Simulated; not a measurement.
# Te4S2Ge, r2SCAN0: a self-consistent calculation at fixed positions

Program: an electronic-structure code (development build), plane waves with its own PAW datasets. The cell is a known structure type with other elements put in, at an estimated volume. It was generated, and needn't be a real material.

## Input

Lengths are in Å, energies in eV and positions fractional. Keys for the starting density, mixing and convergence are left out.

```yaml
crystal:
  lattice:
    - [4.122445, 0.0, 0.0]
    - [-2.061222, 3.570143, 0.0]
    - [-2.061222, 1.190048, 12.58566]
  atoms:
    - { symbol: Te, position: [0.289, 0.711, 0.867] }
    - { symbol: Te, position: [0.711, 0.289, 0.133] }
    - { symbol: S, position: [0.425, 0.575, 0.275] }
    - { symbol: S, position: [0.575, 0.425, 0.725] }
    - { symbol: Ge, position: [0.0, 0.0, 0.0] }
    - { symbol: Te, position: [0.136, 0.864, 0.408] }
    - { symbol: Te, position: [0.864, 0.136, 0.592] }
kpoints:
  mp_grid: { grid: [3, 3, 1], shift: [0, 0, 0] }
magnetization:
  spin_polarized: false
scf:
  occupations: { method: methfessel_paxton, width: 0.0534 }
hamiltonian:
  pseudopotentials: { kind: paw }
  xc: r2scan0
basis:
  ecutwfc: 500
```

## Result

The hybrid ran on the mesh above. Its free energy and density were then corrected to a 5×5×2 mesh, by adding the change that an r2SCAN run showed between the two meshes.

- Free energy: -34089.2117 eV per cell, -4869.8874 eV per atom (its zero depends on the PAW datasets)
- Valence electrons: 90
- k-points at the start of the run: 4
- Spin: not polarised

Electrons near each atom are the smooth valence density's integral over a sphere (radii in Å: Te 1.40, S 1.32, Ge 1.40). The spheres may overlap, only waves up to 11 Å⁻¹ are summed, and the values aren't ionic charges.

| Atom | Electrons |
|---|---|
| Te 1 | 13.94 |
| Te 2 | 13.94 |
| S 3 | 5.07 |
| S 4 | 5.07 |
| Ge 5 | 12.69 |
| Te 6 | 13.83 |
| Te 7 | 13.83 |

Long-wave Fourier components of the smooth valence density, as its integral over the cell times exp(-iG·r), in electrons:

| h k l | d, Å | Re | Im |
|---|---|---|---|
| 0 0 1 | 12.586 | 6.69 | 0.00 |
| 0 0 2 | 6.293 | 11.6 | 0.00 |
| 0 0 3 | 4.195 | -0.47 | 0.00 |
| 0 1 0 | 3.554 | 13.4 | 0.00 |
| 1 0 0 | 3.554 | 13.4 | 0.00 |
| 1 -1 -1 | 3.554 | 13.4 | 0.00 |
| 0 1 1 | 3.508 | -7.31 | 0.00 |
| 1 0 -1 | 3.508 | -7.31 | 0.00 |
| 1 -1 0 | 3.508 | -7.32 | 0.00 |
| 0 1 -1 | 3.339 | 0.15 | 0.00 |
| 1 0 1 | 3.339 | 0.15 | 0.00 |
| 1 -1 -2 | 3.339 | 0.14 | 0.00 |
| 1 0 -2 | 3.228 | -13.0 | 0.00 |
| 1 -1 1 | 3.228 | -13.0 | 0.00 |

This state isn't known to be the ground state.
